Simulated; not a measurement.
# Ti2Sb2, PBE: a self-consistent calculation at fixed positions

Program: an electronic-structure code (development build), plane waves with its own PAW datasets. The cell is a known structure type with other elements put in, at an estimated volume. It was generated, and needn't be a real material.

## Input

Lengths are in Å, energies in eV and positions fractional. Keys for the starting density, mixing and convergence are left out.

```yaml
crystal:
  lattice:
    - [2.83690916, 2.83690916, 0.0]
    - [-2.83690916, 2.83690916, 0.0]
    - [0.0, 0.0, 5.67381831]
  atoms:
    - { symbol: Ti, position: [0.0, 0.0, 0.0], spin: 1.0 }
    - { symbol: Ti, position: [0.5, 0.5, 0.5], spin: 1.0 }
    - { symbol: Sb, position: [0.0, 0.0, 0.5] }
    - { symbol: Sb, position: [0.5, 0.5, 0.0] }
kpoints:
  mp_grid: { grid: [5, 5, 3], shift: [0.0, 0.0, 0.5] }
magnetization:
  spin_polarized: true
scf:
  occupations: { method: fermi_dirac }
hamiltonian:
  pseudopotentials: { kind: paw }
  xc: pbe
basis:
  ecutwfc: 420
```

## Result

- Free energy: -17969.6031 eV per cell, -4492.4008 eV per atom (its zero depends on the PAW datasets)
- Energy extrapolated to zero smearing: -17969.5427 eV per cell
- Valence electrons: 54
- k-points at the start of the run: 12
- Spin: collinear, with every site's spin moment under 0.01 μB

Electrons near each atom are the smooth valence density's integral over a sphere (radii in Å: Ti 1.40, Sb 1.40). The spheres may overlap, only waves up to 11 Å⁻¹ are summed, and the values aren't ionic charges.

| Atom | Electrons |
|---|---|
| Ti 1 | 10.74 |
| Ti 2 | 10.74 |
| Sb 3 | 13.28 |
| Sb 4 | 13.28 |

Long-wave Fourier components of the smooth valence density, as the integral over the cell of the density times exp(-iG·r), in electrons:

| h k l | d, Å | Re | Im |
|---|---|---|---|
| 0 1 1 | 3.276 | -3.61 | 0.00 |
| 0 1 -1 | 3.276 | -3.61 | 0.00 |
| 1 0 1 | 3.276 | -3.61 | 0.00 |
| 1 0 -1 | 3.276 | -3.61 | 0.00 |
| 1 1 0 | 2.837 | 30.7 | 0.00 |
| 1 -1 0 | 2.837 | 30.7 | 0.00 |
| 0 0 2 | 2.837 | 30.7 | 0.00 |
| 0 2 0 | 2.006 | 21.4 | 0.00 |
| 2 0 0 | 2.006 | 21.4 | 0.00 |
| 1 1 2 | 2.006 | 21.4 | 0.00 |
| 1 1 -2 | 2.006 | 21.4 | 0.00 |
| 1 -1 2 | 2.006 | 21.4 | 0.00 |
| 1 -1 -2 | 2.006 | 21.4 | 0.00 |
| 1 2 1 | 1.711 | -1.69 | 0.00 |

This state isn't known to be the ground state.
